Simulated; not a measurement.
# YSn3, r2SCAN: a self-consistent calculation at fixed positions

Program: an electronic-structure code (development build), plane waves with its own PAW datasets. The cell is a crystal's, with a point defect. It was generated, and needn't be a real material.

## Input

Lengths are in Å, energies in eV and positions fractional. Keys for the starting density, mixing and convergence are left out.

```yaml
crystal:
  lattice:
    - [4.676102, -0.031603, -0.070625]
    - [-0.031603, 4.771676, 0.01186]
    - [-0.070625, 0.01186, 4.781784]
  atoms:
    - { symbol: "Y", position: [0.010861, 0.501393, 0.509799] }
    - { symbol: Sn, position: [0.500154, 0.004898, 0.502214] }
    - { symbol: Sn, position: [0.495668, 0.50471, 9.4e-05] }
    - { symbol: Sn, position: [0.00472, 0.995985, 0.004998] }
kpoints:
  mp_grid: { grid: [4, 4, 4], shift: [0.5, 0.5, 0.5] }
magnetization:
  spin_polarized: false
scf:
  occupations: { method: fermi_dirac }
  lower_state_search: "off"
hamiltonian:
  pseudopotentials: { kind: paw }
  xc: r2scan
basis:
  ecutwfc: 500
```

## Result

- Free energy: -21977.2769 eV per cell, -5494.3192 eV per atom (its zero depends on the PAW datasets)
- Energy extrapolated to zero smearing: -21977.2340 eV per cell
- Valence electrons: 53
- k-points at the start of the run: 32
- Spin: not polarised

Electrons near each atom are the smooth valence density's integral over a sphere (radii in Å: Y 1.40, Sn 1.40). The spheres may overlap, only waves up to 11 Å⁻¹ are summed, and the values aren't ionic charges.

| Atom | Electrons |
|---|---|
| Y 1 | 8.79 |
| Sn 2 | 12.22 |
| Sn 3 | 12.22 |
| Sn 4 | 12.20 |

Long-wave Fourier components of the smooth valence density, as its integral over the cell times exp(-iG·r), in electrons:

| h k l | d, Å | Re | Im |
|---|---|---|---|
| 0 0 1 | 4.780 | 3.22 | 0.29 |
| 0 1 0 | 4.771 | 3.21 | 0.33 |
| 1 0 0 | 4.674 | -3.25 | -1.14 |
| 1 0 -1 | 3.393 | 3.12 | -0.07 |
| 0 1 1 | 3.385 | -3.16 | 0.20 |
| 0 1 -1 | 3.369 | -3.18 | 1.23 |
| 1 -1 0 | 3.361 | 3.12 | 0.11 |
| 1 1 0 | 3.317 | 3.19 | 0.67 |
| 1 0 1 | 3.293 | 3.22 | -0.15 |
| 1 -1 -1 | 2.782 | 27.5 | 0.60 |
| 1 1 -1 | 2.748 | 27.2 | -0.02 |
| 1 -1 1 | 2.718 | 26.8 | -0.66 |
| 1 1 1 | 2.703 | 26.6 | -1.26 |
| 0 0 2 | 2.390 | 23.2 | -1.06 |

This state isn't known to be the ground state.
